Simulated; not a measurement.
# LaIr3Si2, a composed functional: a self-consistent calculation at fixed positions

Program: an electronic-structure code (development build), plane waves with its own PAW datasets. The cell is a known structure type with other elements put in, then strained and with its atoms displaced. It was generated, and needn't be a real material.

## Input

Lengths are in Å, energies in eV and positions fractional. Keys for the starting density, mixing and convergence are left out.

```yaml
crystal:
  lattice:
    - [6.008412, 0.017274, -0.041566]
    - [-2.989246, 5.191886, 0.047494]
    - [-0.023367, 0.017338, 3.380771]
  atoms:
    - { symbol: La, position: [0.006891, 0.007254, 0.991816] }
    - { symbol: Ir, position: [0.517683, 0.025571, 0.472063] }
    - { symbol: Ir, position: [0.511872, 0.513783, 0.506708] }
    - { symbol: Ir, position: [0.011915, 0.505161, 0.513009] }
    - { symbol: Si, position: [0.331095, 0.651159, 0.996785] }
    - { symbol: Si, position: [0.662913, 0.326808, 0.993188] }
kpoints:
  mp_grid: { grid: [4, 4, 5], shift: [0.0, 0.5, 0.0] }
magnetization:
  spin_polarized: false
scf:
  occupations: { method: fermi_dirac }
  lower_state_search: "off"
hamiltonian:
  pseudopotentials: { kind: paw }
  xc:
    exchange: { pbe: { weight: 1.0, kappa: 0.726, mu: 0.227 } }
    correlation: pbe
basis:
  ecutwfc: 420
```

## Result

- Free energy: -43363.8086 eV per cell, -7227.3014 eV per atom (its zero depends on the PAW datasets)
- Energy extrapolated to zero smearing: -43363.7650 eV per cell
- Valence electrons: 70
- k-points at the start of the run: 40
- Spin: not polarised

Electrons near each atom are the smooth valence density's integral over a sphere (radii in Å: La 1.40, Ir 1.40, Si 1.40). The spheres may overlap, only waves up to 11 Å⁻¹ are summed, and the values aren't ionic charges.

| Atom | Electrons |
|---|---|
| La 1 | 8.19 |
| Ir 2 | 16.17 |
| Ir 3 | 16.20 |
| Ir 4 | 16.15 |
| Si 5 | 4.12 |
| Si 6 | 4.27 |

Long-wave Fourier components of the smooth valence density, as its integral over the cell times exp(-iG·r), in electrons:

| h k l | d, Å | Re | Im |
|---|---|---|---|
| 1 0 0 | 5.216 | -9.13 | 1.19 |
| 0 1 0 | 5.200 | -9.42 | -1.13 |
| 1 -1 0 | 5.189 | -9.00 | 0.21 |
| 0 0 1 | 3.380 | -25.3 | -0.22 |
| 1 1 0 | 3.010 | -3.72 | 2.11 |
| 2 -1 0 | 3.004 | -3.99 | 0.98 |
| 1 -2 0 | 2.995 | -3.79 | -3.32 |
| 1 -1 -1 | 2.855 | 12.1 | -1.46 |
| 0 1 1 | 2.848 | 11.9 | -2.56 |
| 1 0 -1 | 2.846 | 11.7 | -3.39 |
| 1 0 1 | 2.828 | 12.0 | 1.00 |
| 0 1 -1 | 2.821 | 12.4 | 2.82 |
| 1 -1 1 | 2.811 | 11.7 | 1.42 |
| 2 0 0 | 2.608 | 27.5 | -4.77 |

This state isn't known to be the ground state.
